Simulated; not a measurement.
# Yb2B2O6, r2SCAN: a self-consistent calculation at fixed positions

Program: an electronic-structure code (development build), plane waves with its own PAW datasets. The cell is strained, with displaced atoms. It was generated, and needn't be a real material.

## Input

Lengths are in Å, energies in eV and positions fractional. Keys for the starting density, mixing and convergence are left out.

```yaml
crystal:
  lattice:
    - [2.314286, 4.239703, 0.104322]
    - [-2.357755, 4.2648, 0.068838]
    - [0.05368, -2.724418, 5.162653]
  atoms:
    - { symbol: Yb, position: [0.996686, 0.973661, 0.00091], spin: 1.0 }
    - { symbol: Yb, position: [0.474962, 0.536075, 0.497537], spin: 1.0 }
    - { symbol: B, position: [0.262014, 0.236491, 0.761641] }
    - { symbol: B, position: [0.726863, 0.765404, 0.242891] }
    - { symbol: O, position: [0.524732, 0.234617, 0.755397] }
    - { symbol: O, position: [0.956921, 0.541474, 0.752742] }
    - { symbol: O, position: [0.255938, 0.954826, 0.745757] }
    - { symbol: O, position: [0.465258, 0.723554, 0.252661] }
    - { symbol: O, position: [0.015495, 0.455574, 0.234603] }
    - { symbol: O, position: [0.722257, 0.049748, 0.239904] }
kpoints:
  mp_grid: { grid: [5, 5, 4], shift: [0.5, 0.0, 0.0] }
magnetization:
  spin_polarized: true
scf:
  occupations: { method: gaussian, width: 0.036 }
hamiltonian:
  pseudopotentials: { kind: paw }
  xc: r2scan
basis:
  ecutwfc: 500
```

## Result

- Free energy: -31349.9867 eV per cell, -3134.9987 eV per atom (its zero depends on the PAW datasets)
- Energy extrapolated to zero smearing: -31349.9867 eV per cell
- Valence electrons: 90
- k-points at the start of the run: 51
- Spin: collinear
- Total spin moment of the cell: about 2.0 μB

Electrons near each atom are the smooth valence density's integral over a sphere (radii in Å: Yb 1.40, B 1.15, O 0.95). The spheres may overlap, only waves up to 11 Å⁻¹ are summed, and the values aren't ionic charges. The spin moments are the program's own, from other spheres that don't overlap.

| Atom | Electrons | Spin moment, μB |
|---|---|---|
| Yb 1 | 22.35 | 0.94 |
| Yb 2 | 22.50 | 0.93 |
| B 3 | 5.72 | 0.00 |
| B 4 | 5.09 | 0.00 |
| O 5 | 6.05 | 0.01 |
| O 6 | 5.95 | 0.01 |
| O 7 | 6.05 | 0.01 |
| O 8 | 6.02 | 0.01 |
| O 9 | 5.93 | 0.01 |
| O 10 | 5.99 | 0.01 |

Long-wave Fourier components of the smooth valence density, as the integral over the cell of the density times exp(-iG·r), in electrons:

| h k l | d, Å | Re | Im |
|---|---|---|---|
| 0 0 1 | 5.217 | 1.18 | -0.37 |
| 1 1 -1 | 4.058 | -0.28 | 7.06 |
| 0 1 0 | 3.984 | 0.01 | 6.97 |
| 1 0 0 | 3.976 | -1.23 | -2.08 |
| 1 1 0 | 3.801 | 27.2 | 1.55 |
| 0 1 -1 | 3.631 | 27.6 | -3.12 |
| 1 0 -1 | 3.566 | 26.9 | 2.89 |
| 1 0 1 | 2.870 | 39.5 | 3.85 |
| 0 1 1 | 2.844 | 36.6 | -0.09 |
| 1 1 -2 | 2.820 | 38.1 | 1.46 |
| 0 0 2 | 2.608 | 3.20 | -0.63 |
| 1 1 1 | 2.572 | -1.39 | 2.98 |
| 0 1 -2 | 2.483 | 0.39 | 6.46 |
| 1 0 -2 | 2.443 | 0.90 | -0.72 |

This state isn't known to be the ground state.
